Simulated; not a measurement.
# As2LaRu2, r2SCAN with spin-orbit coupling: a self-consistent calculation at fixed positions

Program: an electronic-structure code (development build), plane waves with its own PAW datasets. The cell is a known structure type with other elements put in, at an estimated volume. It was generated, and needn't be a real material.

## Input

Lengths are in Å, energies in eV and positions fractional. Keys for the starting density, mixing and convergence are left out.

```yaml
crystal:
  lattice:
    - [0.0, 4.198244, 0.0]
    - [4.198244, 0.0, 0.0]
    - [2.099122, 2.099122, -5.795617]
  atoms:
    - { symbol: As, position: [0.375, 0.375, 0.25] }
    - { symbol: As, position: [0.625, 0.625, 0.75] }
    - { symbol: La, position: [0.0, 0.0, 0.0] }
    - { symbol: Ru, position: [0.75, 0.25, 0.5] }
    - { symbol: Ru, position: [0.25, 0.75, 0.5] }
kpoints:
  mp_grid: { grid: [5, 5, 3], shift: [0.5, 0.5, 0.0] }
magnetization:
  noncollinear: true
  spin_orbit: true
scf:
  occupations: { method: methfessel_paxton, width: 0.0974 }
hamiltonian:
  pseudopotentials: { kind: paw_fr }
  xc: r2scan
basis:
  ecutwfc: 500
```

## Result

- Free energy: -27745.8497 eV per cell, -5549.1699 eV per atom (its zero depends on the PAW datasets)
- Energy extrapolated to zero smearing: -27745.8494 eV per cell
- Valence electrons: 73
- k-points at the start of the run: 24
- Spin: spinor wavefunctions, with every site's spin moment under 0.01 μB

Electrons near each atom are the smooth valence density's integral over a sphere (radii in Å: As 1.40, La 1.40, Ru 1.40). The spheres may overlap, only waves up to 11 Å⁻¹ are summed, and the values aren't ionic charges.

| Atom | Electrons |
|---|---|
| As 1 | 14.30 |
| As 2 | 14.30 |
| La 3 | 8.13 |
| Ru 4 | 15.15 |
| Ru 5 | 15.15 |

Long-wave Fourier components of the smooth valence density, as its integral over the cell times exp(-iG·r), in electrons:

| h k l | d, Å | Re | Im |
|---|---|---|---|
| 0 0 1 | 5.796 | -19.8 | 0.00 |
| 0 1 0 | 3.947 | -10.7 | 0.00 |
| 0 1 1 | 3.947 | -10.7 | 0.00 |
| 1 0 0 | 3.947 | -10.7 | 0.00 |
| 1 0 1 | 3.947 | -10.7 | 0.00 |
| 1 1 1 | 2.969 | 4.64 | 0.00 |
| 1 -1 0 | 2.969 | 4.63 | 0.00 |
| 0 0 2 | 2.898 | 2.61 | 0.00 |
| 0 1 2 | 2.843 | 17.3 | 0.00 |
| 0 1 -1 | 2.843 | 17.3 | 0.00 |
| 1 0 2 | 2.843 | 17.3 | 0.00 |
| 1 0 -1 | 2.843 | 17.3 | 0.00 |
| 1 1 0 | 2.642 | 20.1 | 0.00 |
| 1 1 2 | 2.642 | 20.1 | 0.00 |

This state isn't known to be the ground state.
